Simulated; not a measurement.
# NbO6Ba2Tb, a composed functional: a self-consistent calculation at fixed positions

Program: an electronic-structure code (development build), plane waves with its own PAW datasets. The cell is strained, with displaced atoms. It was generated, and needn't be a real material.

## Input

Lengths are in Å, energies in eV and positions fractional. Keys for the starting density, mixing and convergence are left out.

```yaml
crystal:
  lattice:
    - [0.077872, 6.18622, -0.183103]
    - [5.897256, 0.077872, -0.076848]
    - [3.042023, 3.261806, -4.563023]
  atoms:
    - { symbol: Nb, position: [0.487117, 0.496556, 0.020119] }
    - { symbol: O, position: [0.278314, 0.26384, 0.004195] }
    - { symbol: O, position: [0.230044, 0.707545, 0.992446] }
    - { symbol: O, position: [0.720647, 0.789449, 0.970172] }
    - { symbol: O, position: [0.762789, 0.276439, 0.012853] }
    - { symbol: Ba, position: [0.767392, 0.251979, 0.477698] }
    - { symbol: Ba, position: [0.245196, 0.765644, 0.478222] }
    - { symbol: O, position: [0.27733, 0.279842, 0.449621] }
    - { symbol: O, position: [0.730245, 0.710634, 0.55996] }
    - { symbol: Tb, position: [0.994799, 0.981628, 0.026251] }
kpoints:
  mp_grid: { grid: [4, 4, 4], shift: [0.0, 0.0, 0.0] }
magnetization:
  spin_polarized: false
scf:
  occupations: { method: cold, width: 0.0173 }
  lower_state_search: "off"
hamiltonian:
  pseudopotentials: { kind: paw }
  xc: { exchange: rpw86, correlation: pbe }
basis:
  ecutwfc: 420
```

## Result

- Free energy: -30060.4376 eV per cell, -3006.0438 eV per atom (its zero depends on the PAW datasets)
- Energy extrapolated to zero smearing: -30060.4376 eV per cell
- Valence electrons: 88
- k-points at the start of the run: 36
- Spin: not polarised

Electrons near each atom are the smooth valence density's integral over a sphere (radii in Å: Nb 1.40, O 0.95, Ba 1.40, Tb 1.40). The spheres may overlap, only waves up to 11 Å⁻¹ are summed, and the values aren't ionic charges.

| Atom | Electrons |
|---|---|
| Nb 1 | 11.86 |
| O 2 | 5.69 |
| O 3 | 5.72 |
| O 4 | 5.67 |
| O 5 | 5.67 |
| Ba 6 | 7.34 |
| Ba 7 | 7.33 |
| O 8 | 5.71 |
| O 9 | 5.67 |
| Tb 10 | 16.95 |

Long-wave Fourier components of the smooth valence density, as its integral over the cell times exp(-iG·r), in electrons:

| h k l | d, Å | Re | Im |
|---|---|---|---|
| 1 0 1 | 5.210 | 1.05 | -1.82 |
| 0 1 1 | 4.962 | 0.25 | 0.08 |
| 1 0 0 | 4.932 | 4.02 | -0.16 |
| 0 1 0 | 4.853 | 2.15 | 1.17 |
| 0 0 1 | 4.426 | 23.3 | -4.13 |
| 1 1 1 | 4.318 | 22.3 | 0.23 |
| 1 -1 0 | 4.213 | 22.2 | 0.65 |
| 1 1 2 | 3.185 | 16.8 | -1.03 |
| 2 0 1 | 3.088 | 17.7 | -2.22 |
| 1 -1 1 | 3.086 | 15.9 | 1.02 |
| 1 -1 -1 | 3.018 | 16.1 | 2.49 |
| 1 1 0 | 3.004 | 16.0 | 3.83 |
| 0 2 1 | 2.947 | 16.8 | 2.27 |
| 1 0 2 | 2.725 | 7.94 | -2.94 |

This state isn't known to be the ground state.
